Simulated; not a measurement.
# Se4Y4F4, PBE: a self-consistent calculation at fixed positions

Program: an electronic-structure code (development build), plane waves with its own PAW datasets. The cell is disordered. It was generated, and needn't be a real material.

## Input

Lengths are in Å, energies in eV and positions fractional. Keys for the starting density, mixing and convergence are left out.

```yaml
crystal:
  lattice:
    - [6.158214, -1.811855, -1.081232]
    - [-0.584449, 6.54656, 0.903348]
    - [-0.14295, -0.597795, 6.905251]
  atoms:
    - { symbol: Se, position: [0.636243, 0.385791, 0.941777] }
    - { symbol: Se, position: [0.682066, 0.122342, 0.313235] }
    - { symbol: Se, position: [0.833595, 0.315562, 0.661974] }
    - { symbol: Se, position: [0.338508, 0.00059, 0.022019] }
    - { symbol: "Y", position: [0.878593, 0.655086, 0.321455] }
    - { symbol: "Y", position: [0.324717, 0.473113, 0.583553] }
    - { symbol: "Y", position: [0.857413, 0.855563, 0.78094] }
    - { symbol: "Y", position: [0.096329, 0.317106, 0.091049] }
    - { symbol: F, position: [0.190272, 0.676175, 0.868771] }
    - { symbol: F, position: [0.033219, 0.080832, 0.430718] }
    - { symbol: F, position: [0.398423, 0.951452, 0.490149] }
    - { symbol: F, position: [0.490455, 0.099579, 0.725728] }
kpoints:
  mp_grid: { grid: [3, 3, 3], shift: [0.5, 0.5, 0.0] }
magnetization:
  spin_polarized: false
scf:
  occupations: { method: fermi_dirac }
  lower_state_search: "off"
hamiltonian:
  pseudopotentials: { kind: paw }
  xc: pbe
basis:
  ecutwfc: 420
```

## Result

- Free energy: -40504.4559 eV per cell, -3375.3713 eV per atom (its zero depends on the PAW datasets)
- Energy extrapolated to zero smearing: -40504.3138 eV per cell
- Valence electrons: 136
- k-points at the start of the run: 14
- Spin: not polarised

Electrons near each atom are the smooth valence density's integral over a sphere (radii in Å: Se 1.40, Y 1.40, F 0.96). The spheres may overlap, only waves up to 11 Å⁻¹ are summed, and the values aren't ionic charges.

| Atom | Electrons |
|---|---|
| Se 1 | 15.03 |
| Se 2 | 14.84 |
| Se 3 | 15.01 |
| Se 4 | 14.88 |
| Y 5 | 8.69 |
| Y 6 | 8.65 |
| Y 7 | 8.70 |
| Y 8 | 8.72 |
| F 9 | 6.64 |
| F 10 | 6.65 |
| F 11 | 6.62 |
| F 12 | 6.67 |

Long-wave Fourier components of the smooth valence density, as its integral over the cell times exp(-iG·r), in electrons:

| h k l | d, Å | Re | Im |
|---|---|---|---|
| 0 0 1 | 6.842 | 3.19 | 10.7 |
| 0 1 0 | 6.135 | 10.9 | -27.2 |
| 1 0 0 | 5.949 | -3.85 | 12.3 |
| 1 -1 0 | 5.413 | -29.8 | -16.5 |
| 1 0 -1 | 4.873 | -7.79 | -6.98 |
| 0 1 -1 | 4.590 | -4.34 | 13.0 |
| 0 1 1 | 4.545 | -4.23 | -11.4 |
| 1 -1 -1 | 4.543 | -5.03 | -18.0 |
| 1 0 1 | 4.184 | -7.57 | -13.4 |
| 1 -1 1 | 3.999 | 5.27 | -23.1 |
| 1 1 0 | 3.639 | 5.57 | -1.81 |
| 0 0 2 | 3.421 | 6.38 | 8.05 |
| 1 1 -1 | 3.354 | -1.26 | -17.6 |
| 1 -2 0 | 3.276 | -17.2 | -20.7 |

This state isn't known to be the ground state.
